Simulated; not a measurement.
# I2Cr4F8, a composed functional: a self-consistent calculation at fixed positions

Program: an electronic-structure code (development build), plane waves with its own PAW datasets. The cell is a known structure type with other elements put in, then strained and with its atoms displaced. It was generated, and needn't be a real material.

## Input

Lengths are in Å, energies in eV and positions fractional. Keys for the starting density, mixing and convergence are left out.

```yaml
crystal:
  lattice:
    - [0.079212, 4.808707, 4.849262]
    - [4.941433, 0.117379, 4.811095]
    - [5.016605, 4.845712, 0.042208]
  atoms:
    - { symbol: I, position: [0.333053, 0.39402, 0.349033] }
    - { symbol: I, position: [0.600913, 0.659083, 0.653301] }
    - { symbol: Cr, position: [0.009215, 0.964352, 0.016982] }
    - { symbol: Cr, position: [0.501504, 0.975128, 0.995155] }
    - { symbol: Cr, position: [0.994697, 0.996208, 0.523019] }
    - { symbol: Cr, position: [0.025183, 0.499624, 0.976563] }
    - { symbol: F, position: [0.232353, 0.224342, 0.219691] }
    - { symbol: F, position: [0.214696, 0.783467, 0.758767] }
    - { symbol: F, position: [0.253326, 0.238534, 0.796024] }
    - { symbol: F, position: [0.783443, 0.173121, 0.754815] }
    - { symbol: F, position: [0.849683, 0.213551, 0.221068] }
    - { symbol: F, position: [0.781807, 0.791755, 0.736212] }
    - { symbol: F, position: [0.254762, 0.853272, 0.166732] }
    - { symbol: F, position: [0.808796, 0.785627, 0.162754] }
kpoints:
  mp_grid: { grid: [3, 4, 3], shift: [0.0, 0.0, 0.0] }
magnetization:
  spin_polarized: false
scf:
  occupations: { method: fermi_dirac }
  lower_state_search: "off"
hamiltonian:
  pseudopotentials: { kind: paw }
  xc: { exchange: { rpw86: 0.24, b88: 0.76 }, correlation: pbe }
basis:
  ecutwfc: 420
```

## Result

- Free energy: -35112.6673 eV per cell, -2508.0477 eV per atom (its zero depends on the PAW datasets)
- Energy extrapolated to zero smearing: -35112.0854 eV per cell
- Valence electrons: 146
- k-points at the start of the run: 19
- Spin: not polarised

Electrons near each atom are the smooth valence density's integral over a sphere (radii in Å: I 1.40, Cr 1.40, F 0.96). The spheres may overlap, only waves up to 11 Å⁻¹ are summed, and the values aren't ionic charges.

| Atom | Electrons |
|---|---|
| I 1 | 15.02 |
| I 2 | 15.07 |
| Cr 3 | 13.23 |
| Cr 4 | 13.21 |
| Cr 5 | 13.06 |
| Cr 6 | 12.81 |
| F 7 | 6.68 |
| F 8 | 6.70 |
| F 9 | 6.66 |
| F 10 | 6.67 |
| F 11 | 6.65 |
| F 12 | 6.71 |
| F 13 | 6.76 |
| F 14 | 6.71 |

Long-wave Fourier components of the smooth valence density, as its integral over the cell times exp(-iG·r), in electrons:

| h k l | d, Å | Re | Im |
|---|---|---|---|
| 1 1 1 | 5.678 | -9.06 | 0.50 |
| 0 0 1 | 5.610 | 18.4 | 4.40 |
| 1 0 0 | 5.556 | 15.8 | -7.71 |
| 0 1 0 | 5.496 | 18.9 | 7.00 |
| 0 1 1 | 4.938 | -5.77 | 4.97 |
| 1 1 0 | 4.809 | -2.84 | 2.29 |
| 1 0 1 | 4.766 | -5.84 | -7.32 |
| 1 1 2 | 3.485 | -22.9 | -7.78 |
| 1 2 1 | 3.446 | -26.0 | 6.46 |
| 1 0 -1 | 3.444 | 24.8 | 0.28 |
| 2 1 1 | 3.414 | -23.8 | 0.30 |
| 1 -1 0 | 3.376 | 25.2 | 9.64 |
| 0 1 -1 | 3.357 | 26.9 | 2.43 |
| 1 2 2 | 2.992 | 19.7 | -2.55 |

This state isn't known to be the ground state.
